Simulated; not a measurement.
# Au2Tm2Sn2, a composed functional: a self-consistent calculation at fixed positions

Program: an electronic-structure code (development build), plane waves with its own PAW datasets. The cell is disordered. It was generated, and needn't be a real material.

## Input

Lengths are in Å, energies in eV and positions fractional. Keys for the starting density, mixing and convergence are left out.

```yaml
crystal:
  lattice:
    - [5.895069, -0.577481, 1.494448]
    - [0.19241, 4.96685, -0.244008]
    - [-0.198607, 1.534541, 5.244597]
  atoms:
    - { symbol: Au, position: [0.58201, 0.89128, 0.026448] }
    - { symbol: Au, position: [0.430557, 0.334508, 0.198915] }
    - { symbol: Tm, position: [0.911501, 0.191917, 0.54765] }
    - { symbol: Tm, position: [0.002389, 0.59709, 0.951664] }
    - { symbol: Sn, position: [0.368558, 0.272935, 0.723361] }
    - { symbol: Sn, position: [0.203105, 0.760413, 0.382606] }
kpoints:
  mp_grid: { grid: [3, 4, 4], shift: [0.5, 0.5, 0.5] }
magnetization:
  spin_polarized: false
scf:
  occupations: { method: gaussian, width: 0.0696 }
  lower_state_search: "off"
hamiltonian:
  pseudopotentials: { kind: paw }
  xc: { exchange: slater, correlation: pbe }
basis:
  ecutwfc: 420
```

## Result

- Free energy: -62394.1181 eV per cell, -10399.0197 eV per atom (its zero depends on the PAW datasets)
- Energy extrapolated to zero smearing: -62394.0667 eV per cell
- Valence electrons: 112
- k-points at the start of the run: 24
- Spin: not polarised

Electrons near each atom are the smooth valence density's integral over a sphere (radii in Å: Au 1.40, Tm 1.40, Sn 1.40). The spheres may overlap, only waves up to 11 Å⁻¹ are summed, and the values aren't ionic charges.

| Atom | Electrons |
|---|---|
| Au 1 | 17.86 |
| Au 2 | 17.87 |
| Tm 3 | 20.87 |
| Tm 4 | 20.87 |
| Sn 5 | 12.29 |
| Sn 6 | 12.38 |

Long-wave Fourier components of the smooth valence density, as its integral over the cell times exp(-iG·r), in electrons:

| h k l | d, Å | Re | Im |
|---|---|---|---|
| 1 0 0 | 5.978 | 3.52 | -8.54 |
| 0 0 1 | 5.217 | 10.5 | -2.50 |
| 0 1 0 | 4.810 | -5.57 | -10.4 |
| 1 0 1 | 4.376 | -22.2 | 20.5 |
| 0 1 1 | 4.076 | -3.67 | 26.1 |
| 1 -1 0 | 3.975 | -12.8 | 3.70 |
| 1 0 -1 | 3.599 | -7.74 | -11.3 |
| 1 1 0 | 3.555 | -9.02 | 20.1 |
| 1 1 1 | 3.458 | -37.3 | 7.82 |
| 1 -1 -1 | 3.283 | -2.28 | -10.4 |
| 0 1 -1 | 3.167 | -18.0 | 22.2 |
| 1 -1 1 | 3.053 | -10.2 | -13.2 |
| 2 0 0 | 2.989 | 28.7 | 15.8 |
| 2 0 1 | 2.843 | 12.9 | -15.6 |

This state isn't known to be the ground state.
